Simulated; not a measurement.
# Sb2Au2Na4, PBE: a self-consistent calculation at fixed positions

Program: an electronic-structure code (development build), plane waves with its own PAW datasets. The cell is strained, with displaced atoms. It was generated, and needn't be a real material.

## Input

Lengths are in Å, energies in eV and positions fractional. Keys for the starting density, mixing and convergence are left out.

```yaml
crystal:
  lattice:
    - [4.493895, 3.665474, 0.002335]
    - [4.491795, -3.662896, 0.001178]
    - [-0.002211, -0.000893, -5.663983]
  atoms:
    - { symbol: Sb, position: [0.174816, 0.82295, 0.734128] }
    - { symbol: Sb, position: [0.834977, 0.15561, 0.25908] }
    - { symbol: Au, position: [0.470761, 0.535424, 0.025419] }
    - { symbol: Au, position: [0.503706, 0.506833, 0.491382] }
    - { symbol: Na, position: [0.651568, 0.01901, 0.756548] }
    - { symbol: Na, position: [0.344246, 0.09994, 0.280289] }
    - { symbol: Na, position: [0.994519, 0.611661, 0.284644] }
    - { symbol: Na, position: [0.033894, 0.339685, 0.769198] }
kpoints:
  mp_grid: { grid: [3, 3, 3], shift: [0.0, 0.0, 0.0] }
magnetization:
  spin_polarized: false
scf:
  occupations: { method: fermi_dirac }
  lower_state_search: "off"
hamiltonian:
  pseudopotentials: { kind: paw }
  xc: pbe
basis:
  ecutwfc: 420
```

## Result

- Free energy: -45215.9693 eV per cell, -5651.9962 eV per atom (its zero depends on the PAW datasets)
- Energy extrapolated to zero smearing: -45215.9501 eV per cell
- Valence electrons: 104
- k-points at the start of the run: 14
- Spin: not polarised

Electrons near each atom are the smooth valence density's integral over a sphere (radii in Å: Sb 1.40, Au 1.40, Na 1.40). The spheres may overlap, only waves up to 11 Å⁻¹ are summed, and the values aren't ionic charges.

| Atom | Electrons |
|---|---|
| Sb 1 | 13.20 |
| Sb 2 | 13.18 |
| Au 3 | 17.85 |
| Au 4 | 17.87 |
| Na 5 | 8.32 |
| Na 6 | 8.37 |
| Na 7 | 8.35 |
| Na 8 | 8.32 |

Long-wave Fourier components of the smooth valence density, as the integral over the cell of the density times exp(-iG·r), in electrons:

| h k l | d, Å | Re | Im |
|---|---|---|---|
| 1 0 0 | 5.681 | -13.7 | -4.52 |
| 0 1 0 | 5.678 | -15.7 | -2.09 |
| 0 0 1 | 5.664 | -4.13 | -3.32 |
| 1 1 0 | 4.493 | 31.4 | 2.63 |
| 1 0 -1 | 4.012 | -9.03 | -3.48 |
| 0 1 -1 | 4.010 | 10.4 | -3.69 |
| 1 0 1 | 4.010 | 7.94 | 0.81 |
| 0 1 1 | 4.009 | -11.3 | 5.82 |
| 1 -1 0 | 3.664 | 3.13 | 6.82 |
| 1 1 -1 | 3.521 | -0.98 | -1.32 |
| 1 1 1 | 3.519 | 1.04 | 0.28 |
| 1 -1 -1 | 3.077 | 6.12 | 14.0 |
| 1 -1 1 | 3.076 | -5.62 | 1.87 |
| 2 0 0 | 2.840 | 20.3 | 1.70 |

This state isn't known to be the ground state.
